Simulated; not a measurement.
# Sm2O2, r2SCAN +U: a self-consistent calculation at fixed positions

Program: an electronic-structure code (development build), plane waves with its own PAW datasets. The cell is a known structure type with other elements put in, at an estimated volume. It was generated, and needn't be a real material.

## Input

Lengths are in Å, energies in eV and positions fractional. Keys for the starting density, mixing and convergence are left out.

```yaml
crystal:
  lattice:
    - [5.26069846, 2.63034923, 2.63034923]
    - [2.63034923, 5.26069846, 2.63034923]
    - [2.63034923, 2.63034923, 5.26069846]
  symmetry: { detect: false, time_reversal: true }
  atoms:
    - { symbol: Sm, position: [0.0, 0.0, 0.0], spin: 6.0 }
    - { symbol: Sm, position: [0.5, 0.5, 0.5], spin: 6.0 }
    - { symbol: O, position: [0.25, 0.25, 0.25] }
    - { symbol: O, position: [0.75, 0.75, 0.75] }
kpoints:
  mp_grid: { grid: [6, 6, 6], shift: [0.5, 0.5, 0.5] }
magnetization:
  spin_polarized: true
scf:
  occupations: { method: fermi_dirac }
hamiltonian:
  pseudopotentials: { kind: paw }
  xc: r2scan
  hubbard:
    projectors: all-electron-ortho-atomic
    sites: [{ species: Sm, l: f, u_eff: 5.6 }]
basis:
  ecutwfc: 500
```

## Result

- Free energy: -17659.3234 eV per cell, -4414.8309 eV per atom (its zero depends on the PAW datasets)
- Energy extrapolated to zero smearing: -17659.3174 eV per cell
- Valence electrons: 44
- k-points at the start of the run: 108
- Spin: collinear
- Total spin moment of the cell: about 12.0 μB

Electrons near each atom are the smooth valence density's integral over a sphere (radii in Å: Sm 1.40, O 0.95). The spheres may overlap, only waves up to 11 Å⁻¹ are summed, and the values aren't ionic charges. The spin moments are the program's own, from other spheres that don't overlap.

| Atom | Electrons | Spin moment, μB |
|---|---|---|
| Sm 1 | 13.85 | 5.81 |
| Sm 2 | 13.85 | 5.81 |
| O 3 | 5.63 | -0.09 |
| O 4 | 5.63 | -0.09 |

Long-wave Fourier components of the smooth valence density, as its integral over the cell times exp(-iG·r), in electrons:

| h k l | d, Å | Re | Im |
|---|---|---|---|
| 2 2 2 | 3.037 | 8.76 | 0.00 |
| 0 1 1 | 3.037 | 8.75 | 0.00 |
| 1 0 1 | 3.037 | 8.75 | 0.00 |
| 1 1 0 | 3.037 | 8.76 | 0.00 |
| 1 2 1 | 2.630 | 24.0 | 0.00 |
| 1 1 2 | 2.630 | 24.0 | 0.00 |
| 2 1 1 | 2.630 | 24.0 | 0.00 |
| 2 3 3 | 1.860 | 14.5 | 0.00 |
| 1 0 -1 | 1.860 | 14.5 | 0.00 |
| 1 -1 0 | 1.860 | 14.5 | 0.00 |
| 3 2 3 | 1.860 | 14.5 | 0.00 |
| 3 3 2 | 1.860 | 14.5 | 0.00 |
| 0 1 -1 | 1.860 | 14.5 | 0.00 |
| 0 2 1 | 1.778 | -0.03 | 0.00 |

This state isn't known to be the ground state. An open f shell has many self-consistent states, and a run often ends in a higher one.
